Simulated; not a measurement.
# Yb3Li3Ge3, PBE: a self-consistent calculation at fixed positions

Program: an electronic-structure code (development build), plane waves with its own PAW datasets. The cell is disordered. It was generated, and needn't be a real material.

## Input

Lengths are in Å, energies in eV and positions fractional. Keys for the starting density, mixing and convergence are left out.

```yaml
crystal:
  lattice:
    - [5.639682, 0.611702, 0.602562]
    - [1.994562, 6.244642, 0.757334]
    - [0.321368, 0.442388, 5.806732]
  atoms:
    - { symbol: Yb, position: [0.230518, 0.284431, 0.250834] }
    - { symbol: Yb, position: [0.869859, 0.017251, 0.397131] }
    - { symbol: Yb, position: [0.537843, 0.938195, 0.886691] }
    - { symbol: Li, position: [0.333002, 0.662626, 0.232966] }
    - { symbol: Li, position: [0.419903, 0.390458, 0.624918] }
    - { symbol: Li, position: [0.681916, 0.457992, 0.929068] }
    - { symbol: Ge, position: [0.963144, 0.073855, 0.849101] }
    - { symbol: Ge, position: [0.123669, 0.666716, 0.88593] }
    - { symbol: Ge, position: [0.508379, 0.825084, 0.453878] }
kpoints:
  mp_grid: { grid: [4, 3, 3], shift: [0.0, 0.0, 0.0] }
magnetization:
  spin_polarized: false
scf:
  occupations: { method: fermi_dirac }
  lower_state_search: "off"
hamiltonian:
  pseudopotentials: { kind: paw }
  xc: pbe
basis:
  ecutwfc: 420
```

## Result

- Free energy: -54884.7588 eV per cell, -6098.3065 eV per atom (its zero depends on the PAW datasets)
- Energy extrapolated to zero smearing: -54884.6085 eV per cell
- Valence electrons: 123
- k-points at the start of the run: 19
- Spin: not polarised

Electrons near each atom are the smooth valence density's integral over a sphere (radii in Å: Yb 1.40, Li 1.40, Ge 1.40). The spheres may overlap, only waves up to 11 Å⁻¹ are summed, and the values aren't ionic charges.

| Atom | Electrons |
|---|---|
| Yb 1 | 22.10 |
| Yb 2 | 22.09 |
| Yb 3 | 22.13 |
| Li 4 | 3.02 |
| Li 5 | 2.78 |
| Li 6 | 2.68 |
| Ge 7 | 13.00 |
| Ge 8 | 12.95 |
| Ge 9 | 12.92 |

Long-wave Fourier components of the smooth valence density, as its integral over the cell times exp(-iG·r), in electrons:

| h k l | d, Å | Re | Im |
|---|---|---|---|
| 0 1 0 | 5.945 | 41.3 | 1.31 |
| 0 0 1 | 5.686 | 4.48 | -4.95 |
| 1 0 0 | 5.174 | 0.53 | -6.68 |
| 1 1 0 | 4.990 | -11.5 | 11.0 |
| 0 1 1 | 4.453 | -27.6 | 9.18 |
| 1 1 1 | 4.230 | -8.31 | 10.5 |
| 1 0 1 | 4.020 | -12.9 | -15.7 |
| 0 1 -1 | 3.834 | 14.6 | -3.56 |
| 1 0 -1 | 3.659 | 11.0 | -4.74 |
| 1 1 -1 | 3.404 | -12.4 | -7.53 |
| 1 -1 0 | 3.312 | 7.78 | 42.4 |
| 1 2 0 | 3.169 | 6.01 | 0.24 |
| 1 2 1 | 3.064 | 2.41 | -33.1 |
| 0 2 0 | 2.973 | 9.40 | 7.47 |

This state isn't known to be the ground state.
